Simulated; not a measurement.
# Cs2O2V, r2SCAN: a self-consistent calculation at fixed positions

Program: an electronic-structure code (development build), plane waves with its own PAW datasets. The cell is a known structure type with other elements put in, at an estimated volume. It was generated, and needn't be a real material.

## Input

Lengths are in Å, energies in eV and positions fractional. Keys for the starting density, mixing and convergence are left out.

```yaml
crystal:
  lattice:
    - [0.0, 4.29007846, 0.0]
    - [4.29007846, 0.0, 0.0]
    - [2.14503923, 2.14503923, -6.7687683]
  atoms:
    - { symbol: Cs, position: [0.3451, 0.3451, 0.3098] }
    - { symbol: Cs, position: [0.6549, 0.6549, 0.6902] }
    - { symbol: O, position: [0.1273, 0.1273, 0.7454] }
    - { symbol: O, position: [0.8727, 0.8727, 0.2546] }
    - { symbol: V, position: [0.0, 0.0, 0.0] }
kpoints:
  mp_grid: { grid: [5, 5, 3], shift: [0.5, 0.5, 0.5] }
magnetization:
  spin_polarized: false
scf:
  occupations: { method: fermi_dirac, width: 0.1153 }
  lower_state_search: "off"
hamiltonian:
  pseudopotentials: { kind: paw }
  xc: r2scan
basis:
  ecutwfc: 500
```

## Result

- Free energy: -15427.3968 eV per cell, -3085.4794 eV per atom (its zero depends on the PAW datasets)
- Energy extrapolated to zero smearing: -15427.3424 eV per cell
- Valence electrons: 43
- k-points at the start of the run: 24
- Spin: not polarised

Electrons near each atom are the smooth valence density's integral over a sphere (radii in Å: Cs 1.40, O 0.95, V 1.40). The spheres may overlap, only waves up to 11 Å⁻¹ are summed, and the values aren't ionic charges.

| Atom | Electrons |
|---|---|
| Cs 1 | 6.72 |
| Cs 2 | 6.72 |
| O 3 | 5.71 |
| O 4 | 5.71 |
| V 5 | 13.19 |

Long-wave Fourier components of the smooth valence density, as its integral over the cell times exp(-iG·r), in electrons:

| h k l | d, Å | Re | Im |
|---|---|---|---|
| 0 0 1 | 6.769 | 6.19 | 0.00 |
| 0 1 0 | 4.090 | 11.8 | 0.00 |
| 0 1 1 | 4.090 | 11.8 | 0.00 |
| 1 0 0 | 4.090 | 11.8 | 0.00 |
| 1 0 1 | 4.090 | 11.8 | 0.00 |
| 0 0 2 | 3.384 | -6.37 | 0.00 |
| 0 1 2 | 3.109 | 7.80 | 0.00 |
| 0 1 -1 | 3.109 | 7.80 | 0.00 |
| 1 0 2 | 3.109 | 7.80 | 0.00 |
| 1 0 -1 | 3.109 | 7.80 | 0.00 |
| 1 1 1 | 3.034 | 23.5 | 0.00 |
| 1 -1 0 | 3.034 | 23.5 | 0.00 |
| 1 1 0 | 2.768 | 5.53 | 0.00 |
| 1 1 2 | 2.768 | 5.53 | 0.00 |

This state isn't known to be the ground state.
